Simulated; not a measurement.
# AsCa3Cl3, r2SCAN: a self-consistent calculation at fixed positions

Program: an electronic-structure code (development build), plane waves with its own PAW datasets. The cell is a known structure type with other elements put in, then strained and with its atoms displaced. It was generated, and needn't be a real material.

## Input

Lengths are in Å, energies in eV and positions fractional. Keys for the starting density, mixing and convergence are left out.

```yaml
crystal:
  lattice:
    - [5.498798, 0.091593, 0.014763]
    - [0.091593, 5.59286, -0.182268]
    - [0.014763, -0.182268, 5.877384]
  atoms:
    - { symbol: As, position: [0.03779, 0.013089, 0.97555] }
    - { symbol: Ca, position: [0.459929, 0.997704, 0.008644] }
    - { symbol: Ca, position: [0.995961, 0.496451, 0.008589] }
    - { symbol: Ca, position: [0.996145, 0.990466, 0.533129] }
    - { symbol: Cl, position: [0.007756, 0.500525, 0.497359] }
    - { symbol: Cl, position: [0.486774, 0.005467, 0.488379] }
    - { symbol: Cl, position: [0.508449, 0.52911, 0.989956] }
kpoints:
  mp_grid: { grid: [4, 3, 3], shift: [0.0, 0.5, 0.5] }
magnetization:
  spin_polarized: false
scf:
  occupations: { method: fermi_dirac }
  lower_state_search: "off"
hamiltonian:
  pseudopotentials: { kind: paw }
  xc: r2scan
basis:
  ecutwfc: 500
```

## Result

- Free energy: -13594.8183 eV per cell, -1942.1169 eV per atom (its zero depends on the PAW datasets)
- Energy extrapolated to zero smearing: -13594.8183 eV per cell
- Valence electrons: 66
- k-points at the start of the run: 19
- Spin: not polarised

Electrons near each atom are the smooth valence density's integral over a sphere (radii in Å: As 1.40, Ca 1.40, Cl 1.28). The spheres may overlap, only waves up to 11 Å⁻¹ are summed, and the values aren't ionic charges.

| Atom | Electrons |
|---|---|
| As 1 | 14.50 |
| Ca 2 | 8.66 |
| Ca 3 | 8.46 |
| Ca 4 | 8.48 |
| Cl 5 | 6.26 |
| Cl 6 | 6.27 |
| Cl 7 | 6.30 |

Long-wave Fourier components of the smooth valence density, as its integral over the cell times exp(-iG·r), in electrons:

| h k l | d, Å | Re | Im |
|---|---|---|---|
| 0 0 1 | 5.868 | 15.8 | 2.75 |
| 0 1 0 | 5.582 | 15.7 | 0.19 |
| 1 0 0 | 5.497 | 15.4 | -5.23 |
| 0 1 -1 | 4.180 | 0.55 | -3.14 |
| 1 0 1 | 4.025 | 0.62 | -0.41 |
| 1 0 -1 | 3.998 | 0.10 | -6.79 |
| 1 1 0 | 3.983 | -0.02 | -6.49 |
| 0 1 1 | 3.922 | 0.66 | 2.25 |
| 1 -1 0 | 3.853 | 0.60 | -3.39 |
| 1 1 -1 | 3.360 | 4.13 | -11.0 |
| 1 -1 1 | 3.295 | 4.89 | 2.11 |
| 1 1 1 | 3.235 | 4.51 | -2.60 |
| 1 -1 -1 | 3.151 | 4.15 | -6.03 |
| 0 0 2 | 2.934 | 35.9 | 0.73 |

This state isn't known to be the ground state.
